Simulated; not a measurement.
# S4SnRe2Cd, PBE: a self-consistent calculation at fixed positions

Program: an electronic-structure code (development build), plane waves with its own PAW datasets. The cell is a crystal's, with a point defect. It was generated, and needn't be a real material.

## Input

Lengths are in Å, energies in eV and positions fractional. Keys for the starting density, mixing and convergence are left out.

```yaml
crystal:
  lattice:
    - [4.615262, 4.706959, -0.140986]
    - [4.545515, -4.638242, -0.044459]
    - [4.680813, 0.082319, -4.744324]
  atoms:
    - { symbol: S, position: [0.002921, 0.984125, 0.494609] }
    - { symbol: Sn, position: [0.252185, 0.751691, 0.003096] }
    - { symbol: Re, position: [0.778231, 0.212098, 0.00681] }
    - { symbol: Re, position: [0.540631, 0.467059, 0.492205] }
    - { symbol: S, position: [0.615899, 0.843929, 0.97578] }
    - { symbol: Cd, position: [0.147063, 0.38418, 0.028609] }
    - { symbol: S, position: [0.325396, 0.090927, 0.570177] }
    - { symbol: S, position: [0.929816, 0.680004, 0.417055] }
kpoints:
  mp_grid: { grid: [4, 4, 4], shift: [0.0, 0.5, 0.0] }
magnetization:
  spin_polarized: false
scf:
  occupations: { method: fermi_dirac }
  lower_state_search: "off"
hamiltonian:
  pseudopotentials: { kind: paw }
  xc: pbe
basis:
  ecutwfc: 420
```

## Result

- Free energy: -39610.7229 eV per cell, -4951.3404 eV per atom (its zero depends on the PAW datasets)
- Energy extrapolated to zero smearing: -39610.5172 eV per cell
- Valence electrons: 88
- k-points at the start of the run: 32
- Spin: not polarised

Electrons near each atom are the smooth valence density's integral over a sphere (radii in Å: S 1.32, Sn 1.40, Re 1.40, Cd 1.40). The spheres may overlap, only waves up to 11 Å⁻¹ are summed, and the values aren't ionic charges.

| Atom | Electrons |
|---|---|
| S 1 | 5.18 |
| Sn 2 | 12.70 |
| Re 3 | 13.00 |
| Re 4 | 13.15 |
| S 5 | 5.24 |
| Cd 6 | 19.01 |
| S 7 | 5.28 |
| S 8 | 5.39 |

Long-wave Fourier components of the smooth valence density, as its integral over the cell times exp(-iG·r), in electrons:

| h k l | d, Å | Re | Im |
|---|---|---|---|
| 1 0 1 | 5.489 | 14.7 | -16.1 |
| 0 1 1 | 5.362 | -1.67 | -1.74 |
| 0 1 0 | 5.284 | -12.9 | -8.54 |
| 1 0 0 | 5.265 | 3.90 | -9.37 |
| 1 -1 0 | 4.671 | -4.48 | 11.5 |
| 0 0 1 | 4.648 | 19.6 | -4.04 |
| 1 1 1 | 4.577 | -4.60 | 3.34 |
| 1 1 2 | 3.331 | 9.48 | 6.15 |
| 1 -1 1 | 3.329 | -24.9 | 30.5 |
| 2 0 1 | 3.293 | -33.2 | -13.7 |
| 1 -1 -1 | 3.262 | -28.0 | 29.8 |
| 0 2 1 | 3.246 | -24.1 | 13.7 |
| 1 1 0 | 3.195 | 7.64 | 2.61 |
| 1 0 2 | 2.853 | -4.24 | -8.57 |

This state isn't known to be the ground state.
